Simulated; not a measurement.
# BeTe, PBE: a self-consistent calculation at fixed positions

Program: an electronic-structure code (development build), plane waves with its own PAW datasets. The cell is a known structure type with other elements put in, then strained and with its atoms displaced. It was generated, and needn't be a real material.

## Input

Lengths are in Å, energies in eV and positions fractional. Keys for the starting density, mixing and convergence are left out.

```yaml
crystal:
  lattice:
    - [3.455772, -0.045777, -0.008725]
    - [-0.045777, 3.419955, -0.070582]
    - [-0.008725, -0.070582, 3.370582]
  atoms:
    - { symbol: Be, position: [0.981079, 0.014323, 0.987078] }
    - { symbol: Te, position: [0.476665, 0.532698, 0.505702] }
kpoints:
  mp_grid: { grid: [5, 5, 5], shift: [0.5, 0.5, 0.5] }
magnetization:
  spin_polarized: false
scf:
  occupations: { method: fermi_dirac }
  lower_state_search: "off"
hamiltonian:
  pseudopotentials: { kind: paw }
  xc: pbe
basis:
  ecutwfc: 420
```

## Result

- Free energy: -7071.1060 eV per cell, -3535.5530 eV per atom (its zero depends on the PAW datasets)
- Energy extrapolated to zero smearing: -7071.0867 eV per cell
- Valence electrons: 18
- k-points at the start of the run: 63
- Spin: not polarised

Electrons near each atom are the smooth valence density's integral over a sphere (radii in Å: Be 1.31, Te 1.40). The spheres may overlap, only waves up to 11 Å⁻¹ are summed, and the values aren't ionic charges.

| Atom | Electrons |
|---|---|
| Be 1 | 1.34 |
| Te 2 | 14.02 |

Long-wave Fourier components of the smooth valence density, as its integral over the cell times exp(-iG·r), in electrons:

| h k l | d, Å | Re | Im |
|---|---|---|---|
| 1 0 0 | 3.455 | -9.69 | -1.45 |
| 0 1 0 | 3.417 | -9.52 | 2.07 |
| 0 0 1 | 3.368 | -9.65 | 0.43 |
| 1 -1 0 | 2.463 | 7.38 | 2.68 |
| 0 1 -1 | 2.450 | 7.71 | -1.32 |
| 1 0 -1 | 2.419 | 7.56 | 1.37 |
| 1 0 1 | 2.405 | 7.58 | 0.86 |
| 1 1 0 | 2.397 | 7.57 | -0.43 |
| 0 1 1 | 2.350 | 7.19 | -1.73 |
| 1 -1 1 | 2.013 | -5.75 | -1.88 |
| 1 1 -1 | 1.985 | -5.95 | 0.14 |
| 1 -1 -1 | 1.964 | -5.45 | -2.21 |
| 1 1 1 | 1.923 | -5.72 | 0.53 |
| 2 0 0 | 1.727 | 4.54 | 1.38 |

This state isn't known to be the ground state.
